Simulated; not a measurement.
# Ge2Au2Y2, PBE: a self-consistent calculation at fixed positions

Program: an electronic-structure code (development build), plane waves with its own PAW datasets. The cell is strained, with displaced atoms. It was generated, and needn't be a real material.

## Input

Lengths are in Å, energies in eV and positions fractional. Keys for the starting density, mixing and convergence are left out.

```yaml
crystal:
  lattice:
    - [2.140559, 3.681098, -0.008531]
    - [-2.137562, 3.679368, -0.005314]
    - [-0.005332, -0.013248, 7.068142]
  atoms:
    - { symbol: Ge, position: [0.357879, 0.353482, 0.819555] }
    - { symbol: Ge, position: [0.648596, 0.657034, 0.304878] }
    - { symbol: Au, position: [0.306468, 0.314312, 0.255989] }
    - { symbol: Au, position: [0.651466, 0.662336, 0.745626] }
    - { symbol: "Y", position: [0.954289, 0.032957, 0.024609] }
    - { symbol: "Y", position: [0.050313, 0.030877, 0.525104] }
kpoints:
  mp_grid: { grid: [5, 5, 3], shift: [0.0, 0.5, 0.5] }
magnetization:
  spin_polarized: false
scf:
  occupations: { method: fermi_dirac }
  lower_state_search: "off"
hamiltonian:
  pseudopotentials: { kind: paw }
  xc: pbe
basis:
  ecutwfc: 420
```

## Result

- Free energy: -42589.1691 eV per cell, -7098.1948 eV per atom (its zero depends on the PAW datasets)
- Energy extrapolated to zero smearing: -42589.1474 eV per cell
- Valence electrons: 88
- k-points at the start of the run: 38
- Spin: not polarised

Electrons near each atom are the smooth valence density's integral over a sphere (radii in Å: Ge 1.40, Au 1.40, Y 1.40). The spheres may overlap, only waves up to 11 Å⁻¹ are summed, and the values aren't ionic charges.

| Atom | Electrons |
|---|---|
| Ge 1 | 13.50 |
| Ge 2 | 13.44 |
| Au 3 | 18.27 |
| Au 4 | 18.24 |
| Y 5 | 9.08 |
| Y 6 | 9.12 |

Long-wave Fourier components of the smooth valence density, as the integral over the cell of the density times exp(-iG·r), in electrons:

| h k l | d, Å | Re | Im |
|---|---|---|---|
| 0 0 1 | 7.068 | -0.02 | -0.41 |
| 1 0 0 | 3.700 | -13.5 | -1.62 |
| 0 1 0 | 3.697 | -12.3 | -3.15 |
| 1 1 0 | 3.680 | -9.39 | -5.55 |
| 0 0 2 | 3.534 | -29.4 | 11.3 |
| 1 0 -1 | 3.282 | 6.39 | 0.46 |
| 0 1 -1 | 3.277 | 6.62 | -4.36 |
| 0 1 1 | 3.275 | -7.30 | -8.22 |
| 1 0 1 | 3.274 | -6.86 | -5.58 |
| 1 1 -1 | 3.269 | -1.42 | 5.55 |
| 1 1 1 | 3.259 | 4.06 | 15.9 |
| 1 0 -2 | 2.560 | 22.6 | 10.1 |
| 0 1 -2 | 2.555 | 22.8 | 7.64 |
| 0 1 2 | 2.554 | 25.4 | -11.8 |

This state isn't known to be the ground state.
